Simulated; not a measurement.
# Sr2VCl3, a composed functional: a self-consistent calculation at fixed positions

Program: an electronic-structure code (development build), plane waves with its own PAW datasets. The cell is a known structure type with other elements put in, at an estimated volume. It was generated, and needn't be a real material.

## Input

Lengths are in Å, energies in eV and positions fractional. Keys for the starting density, mixing and convergence are left out.

```yaml
crystal:
  lattice:
    - [0.0, 4.10018385, 0.0]
    - [4.59303962, 0.0, 0.0]
    - [2.29651931, 2.05009193, -7.42753466]
  atoms:
    - { symbol: Sr, position: [0.355, 0.355, 0.29] }
    - { symbol: Sr, position: [0.645, 0.645, 0.71] }
    - { symbol: V, position: [0.0, 0.0, 0.0], spin: 2.0 }
    - { symbol: Cl, position: [0.0, 0.5, 0.0] }
    - { symbol: Cl, position: [0.16, 0.16, 0.68] }
    - { symbol: Cl, position: [0.84, 0.84, 0.32] }
kpoints:
  mp_grid: { grid: [3, 3, 1], shift: [0, 0, 0] }
magnetization:
  spin_polarized: true
scf:
  occupations: { method: gaussian, width: 0.0626 }
hamiltonian:
  pseudopotentials: { kind: paw }
  xc: { preset: r2scan0, exx: 0.148 }
basis:
  ecutwfc: 500
```

## Result

The hybrid ran on the mesh above. Its free energy and density were then corrected to a 5×4×3 mesh, by adding the change that an r2SCAN run showed between the two meshes.

- Free energy: -13284.9033 eV per cell, -2214.1506 eV per atom (its zero depends on the PAW datasets)
- Valence electrons: 54
- k-points at the start of the run: 5
- Spin: collinear
- Total spin moment of the cell: about 2.4 μB

Electrons near each atom are the smooth valence density's integral over a sphere (radii in Å: Sr 1.40, V 1.40, Cl 1.28). The spheres may overlap, only waves up to 11 Å⁻¹ are summed, and the values aren't ionic charges. The spin moments are the program's own, from other spheres that don't overlap.

| Atom | Electrons | Spin moment, μB |
|---|---|---|
| Sr 1 | 8.05 | -0.05 |
| Sr 2 | 8.05 | -0.05 |
| V 3 | 12.29 | 2.20 |
| Cl 4 | 6.48 | 0.02 |
| Cl 5 | 6.34 | 0.00 |
| Cl 6 | 6.34 | 0.00 |

Long-wave Fourier components of the smooth valence density, as its integral over the cell times exp(-iG·r), in electrons:

| h k l | d, Å | Re | Im |
|---|---|---|---|
| 0 0 1 | 7.428 | 8.80 | 0.00 |
| 0 1 1 | 4.388 | 2.87 | 0.00 |
| 0 1 0 | 4.388 | 2.87 | 0.00 |
| 1 0 0 | 3.952 | 12.0 | 0.00 |
| 1 0 1 | 3.952 | 12.0 | 0.00 |
| 0 0 2 | 3.714 | -1.50 | 0.00 |
| 0 1 2 | 3.367 | 6.71 | 0.00 |
| 0 1 -1 | 3.367 | 6.73 | 0.00 |
| 1 0 -1 | 3.158 | 13.8 | 0.00 |
| 1 0 2 | 3.158 | 13.8 | 0.00 |
| 1 1 1 | 3.059 | 21.4 | 0.00 |
| 1 -1 0 | 3.059 | 21.4 | 0.00 |
| 1 1 0 | 2.828 | -0.17 | 0.00 |
| 1 1 2 | 2.828 | -0.17 | 0.00 |

This state isn't known to be the ground state.
